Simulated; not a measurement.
# CsLuF3, PBE: a self-consistent calculation at fixed positions

Program: an electronic-structure code (development build), plane waves with its own PAW datasets. The cell is a known structure type with other elements put in, then strained and with its atoms displaced. It was generated, and needn't be a real material.

## Input

Lengths are in Å, energies in eV and positions fractional. Keys for the starting density, mixing and convergence are left out.

```yaml
crystal:
  lattice:
    - [4.660706, -0.110256, -0.003227]
    - [-0.110256, 4.49337, -0.064047]
    - [-0.003227, -0.064047, 4.493906]
  atoms:
    - { symbol: Cs, position: [0.016547, 0.990805, 0.028816] }
    - { symbol: Lu, position: [0.517763, 0.485855, 0.488319] }
    - { symbol: F, position: [0.032169, 0.513216, 0.504437] }
    - { symbol: F, position: [0.461261, 0.994102, 0.52965] }
    - { symbol: F, position: [0.471164, 0.545958, 0.982876] }
kpoints:
  mp_grid: { grid: [4, 4, 4], shift: [0.5, 0.5, 0.0] }
magnetization:
  spin_polarized: false
scf:
  occupations: { method: fermi_dirac }
  lower_state_search: "off"
hamiltonian:
  pseudopotentials: { kind: paw }
  xc: pbe
basis:
  ecutwfc: 420
```

## Result

- Free energy: -22834.1966 eV per cell, -4566.8393 eV per atom (its zero depends on the PAW datasets)
- Energy extrapolated to zero smearing: -22834.1333 eV per cell
- Valence electrons: 55
- k-points at the start of the run: 32
- Spin: not polarised

Electrons near each atom are the smooth valence density's integral over a sphere (radii in Å: Cs 1.40, Lu 1.40, F 0.96). The spheres may overlap, only waves up to 11 Å⁻¹ are summed, and the values aren't ionic charges.

| Atom | Electrons |
|---|---|
| Cs 1 | 6.72 |
| Lu 2 | 22.88 |
| F 3 | 6.69 |
| F 4 | 6.71 |
| F 5 | 6.71 |

Long-wave Fourier components of the smooth valence density, as its integral over the cell times exp(-iG·r), in electrons:

| h k l | d, Å | Re | Im |
|---|---|---|---|
| 1 0 0 | 4.657 | -21.3 | -2.24 |
| 0 0 1 | 4.492 | -21.5 | -0.43 |
| 0 1 0 | 4.488 | -21.2 | 1.05 |
| 1 -1 0 | 3.312 | 15.1 | -2.08 |
| 1 0 -1 | 3.237 | 14.9 | -0.07 |
| 1 0 1 | 3.229 | 15.8 | -1.63 |
| 0 1 -1 | 3.221 | 16.1 | 1.70 |
| 1 1 0 | 3.156 | 15.7 | -1.12 |
| 0 1 1 | 3.131 | 15.0 | 3.66 |
| 1 -1 1 | 2.691 | 0.74 | 3.44 |
| 1 -1 -1 | 2.642 | 1.44 | 7.64 |
| 1 1 -1 | 2.610 | 0.73 | 1.71 |
| 1 1 1 | 2.557 | 1.13 | -2.32 |
| 2 0 0 | 2.328 | 28.2 | -1.54 |

This state isn't known to be the ground state.
